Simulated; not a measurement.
# Pd8Si8Th4, PBE +U: a self-consistent calculation at fixed positions

Program: an electronic-structure code (development build), plane waves with its own PAW datasets. The cell is disordered. It was generated, and needn't be a real material.

## Input

Lengths are in Å, energies in eV and positions fractional. Keys for the starting density, mixing and convergence are left out.

```yaml
crystal:
  lattice:
    - [8.237236, 1.774033, -0.280591]
    - [-0.664492, 7.004164, 0.067338]
    - [-1.867758, 0.21074, 6.605393]
  atoms:
    - { symbol: Pd, position: [0.174295, 0.860898, 0.865393] }
    - { symbol: Pd, position: [0.441646, 0.983474, 0.808591] }
    - { symbol: Pd, position: [0.634081, 0.246519, 0.802146] }
    - { symbol: Pd, position: [0.619105, 0.406432, 0.441513] }
    - { symbol: Pd, position: [0.971439, 0.4907, 0.259092] }
    - { symbol: Pd, position: [0.352288, 0.221237, 0.472939] }
    - { symbol: Pd, position: [0.830775, 0.187643, 0.308916] }
    - { symbol: Pd, position: [0.408985, 0.6064, 0.114869] }
    - { symbol: Si, position: [0.536356, 0.22549, 0.111546] }
    - { symbol: Si, position: [0.672277, 0.485469, 0.050786] }
    - { symbol: Si, position: [0.066116, 0.56867, 0.954309] }
    - { symbol: Si, position: [0.807725, 0.492999, 0.772537] }
    - { symbol: Si, position: [0.046844, 0.179214, 0.13639] }
    - { symbol: Si, position: [0.177169, 0.707362, 0.250125] }
    - { symbol: Si, position: [0.431048, 0.946835, 0.161568] }
    - { symbol: Si, position: [0.268893, 0.318277, 0.104411] }
    - { symbol: Th, position: [0.847407, 0.880481, 0.014957] }
    - { symbol: Th, position: [0.876516, 0.788231, 0.52103] }
    - { symbol: Th, position: [0.086787, 0.278357, 0.689075] }
    - { symbol: Th, position: [0.3746, 0.597283, 0.663973] }
kpoints:
  mp_grid: { grid: [3, 3, 3], shift: [0.0, 0.0, 0.5] }
magnetization:
  spin_polarized: false
scf:
  occupations: { method: fermi_dirac }
  lower_state_search: "off"
hamiltonian:
  pseudopotentials: { kind: paw }
  xc: pbe
  hubbard:
    projectors: all-electron-ortho-atomic
    sites: [{ species: Pd, l: d, u_eff: 3.63 }]
basis:
  ecutwfc: 420
```

## Result

- Free energy: -113798.9161 eV per cell, -5689.9458 eV per atom (its zero depends on the PAW datasets)
- Energy extrapolated to zero smearing: -113798.7205 eV per cell
- Valence electrons: 224
- k-points at the start of the run: 14
- Spin: not polarised

Electrons near each atom are the smooth valence density's integral over a sphere (radii in Å: Pd 1.40, Si 1.40, Th 1.40). The spheres may overlap, only waves up to 11 Å⁻¹ are summed, and the values aren't ionic charges.

| Atom | Electrons |
|---|---|
| Pd 1 | 17.62 |
| Pd 2 | 17.52 |
| Pd 3 | 17.67 |
| Pd 4 | 17.49 |
| Pd 5 | 17.73 |
| Pd 6 | 17.41 |
| Pd 7 | 17.68 |
| Pd 8 | 17.74 |
| Si 9 | 3.85 |
| Si 10 | 3.67 |
| Si 11 | 4.10 |
| Si 12 | 3.71 |
| Si 13 | 3.47 |
| Si 14 | 3.64 |
| Si 15 | 3.34 |
| Si 16 | 3.99 |
| Th 17 | 8.66 |
| Th 18 | 8.54 |
| Th 19 | 8.62 |
| Th 20 | 8.53 |

Eigenvalues of the Hubbard occupation matrices (for one spin):

- Pd 1 4d: 0.93 0.93 0.94 0.94 0.95
- Pd 2 4d: 0.92 0.94 0.95 0.96 0.96
- Pd 3 4d: 0.92 0.93 0.94 0.95 0.96
- Pd 4 4d: 0.93 0.94 0.95 0.96 0.98
- Pd 5 4d: 0.91 0.92 0.94 0.94 0.96
- Pd 6 4d: 0.91 0.93 0.95 0.96 0.97
- Pd 7 4d: 0.92 0.93 0.94 0.95 0.95
- Pd 8 4d: 0.89 0.94 0.95 0.95 0.97

Long-wave Fourier components of the smooth valence density, as its integral over the cell times exp(-iG·r), in electrons:

| h k l | d, Å | Re | Im |
|---|---|---|---|
| 1 0 0 | 7.983 | -16.0 | -2.18 |
| 0 1 0 | 6.949 | -13.3 | -25.7 |
| 0 0 1 | 6.534 | 2.59 | -0.11 |
| 1 0 -1 | 6.025 | -17.4 | 9.42 |
| 1 1 0 | 5.655 | 24.8 | 6.82 |
| 0 1 1 | 5.030 | 6.78 | 65.5 |
| 1 -1 0 | 4.907 | -24.4 | -22.6 |
| 1 1 -1 | 4.577 | 13.7 | -0.35 |
| 0 1 -1 | 4.529 | 22.3 | 0.07 |
| 1 -1 -1 | 4.528 | -42.9 | 21.0 |
| 1 0 1 | 4.442 | 18.5 | -32.4 |
| 1 1 1 | 4.028 | 10.6 | -6.84 |
| 2 0 0 | 3.991 | 10.6 | 22.1 |
| 2 0 -1 | 3.982 | -25.8 | -1.62 |

This state isn't known to be the ground state.
